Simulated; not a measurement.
# Sn4Co4Er4, PBE: a self-consistent calculation at fixed positions

Program: an electronic-structure code (development build), plane waves with its own PAW datasets. The cell is strained, with displaced atoms. It was generated, and needn't be a real material.

## Input

Lengths are in Å, energies in eV and positions fractional. Keys for the starting density, mixing and convergence are left out.

```yaml
crystal:
  lattice:
    - [7.221158, -0.011348, -0.046849]
    - [-0.007184, 4.612273, 0.005352]
    - [-0.049119, 0.008864, 7.683321]
  atoms:
    - { symbol: Sn, position: [0.744804, 0.221297, 0.633438] }
    - { symbol: Sn, position: [0.759765, 0.735647, 0.128924] }
    - { symbol: Sn, position: [0.271124, 0.249424, 0.869815] }
    - { symbol: Sn, position: [0.219618, 0.802061, 0.358216] }
    - { symbol: Co, position: [0.13555, 0.226644, 0.559652] }
    - { symbol: Co, position: [0.376709, 0.681682, 0.059084] }
    - { symbol: Co, position: [0.620851, 0.228859, 0.89299] }
    - { symbol: Co, position: [0.843813, 0.772789, 0.413207] }
    - { symbol: Er, position: [0.994848, 0.253299, 0.187872] }
    - { symbol: Er, position: [0.494005, 0.734875, 0.684499] }
    - { symbol: Er, position: [0.537752, 0.237992, 0.354132] }
    - { symbol: Er, position: [0.011798, 0.754504, 0.800156] }
kpoints:
  mp_grid: { grid: [3, 4, 3], shift: [0.0, 0.0, 0.5] }
magnetization:
  spin_polarized: false
scf:
  occupations: { method: fermi_dirac }
  lower_state_search: "off"
hamiltonian:
  pseudopotentials: { kind: paw }
  xc: pbe
basis:
  ecutwfc: 420
```

## Result

- Free energy: -92945.9679 eV per cell, -7745.4973 eV per atom (its zero depends on the PAW datasets)
- Energy extrapolated to zero smearing: -92944.7571 eV per cell
- Valence electrons: 212
- k-points at the start of the run: 19
- Spin: not polarised

Electrons near each atom are the smooth valence density's integral over a sphere (radii in Å: Sn 1.40, Co 1.39, Er 1.40). The spheres may overlap, only waves up to 11 Å⁻¹ are summed, and the values aren't ionic charges.

| Atom | Electrons |
|---|---|
| Sn 1 | 12.71 |
| Sn 2 | 12.54 |
| Sn 3 | 12.52 |
| Sn 4 | 12.42 |
| Co 5 | 16.46 |
| Co 6 | 16.39 |
| Co 7 | 16.73 |
| Co 8 | 16.66 |
| Er 9 | 20.09 |
| Er 10 | 20.09 |
| Er 11 | 20.09 |
| Er 12 | 20.03 |

Long-wave Fourier components of the smooth valence density, as its integral over the cell times exp(-iG·r), in electrons:

| h k l | d, Å | Re | Im |
|---|---|---|---|
| 0 0 1 | 7.683 | -6.67 | 4.41 |
| 1 0 0 | 7.221 | -2.04 | 4.55 |
| 1 0 -1 | 5.296 | -11.4 | 4.61 |
| 1 0 1 | 5.228 | -0.02 | -14.5 |
| 0 1 0 | 4.612 | 4.39 | -1.71 |
| 0 1 1 | 3.958 | -17.0 | 5.96 |
| 0 1 -1 | 3.950 | -6.42 | 4.24 |
| 1 -1 0 | 3.892 | 4.20 | 0.47 |
| 1 1 0 | 3.881 | 8.41 | 6.66 |
| 0 0 2 | 3.841 | -15.0 | 8.97 |
| 2 0 0 | 3.610 | 19.8 | -8.98 |
| 1 -1 -1 | 3.485 | -10.7 | 10.3 |
| 1 1 -1 | 3.471 | 15.1 | -1.63 |
| 1 -1 1 | 3.460 | -5.14 | 4.70 |

This state isn't known to be the ground state.
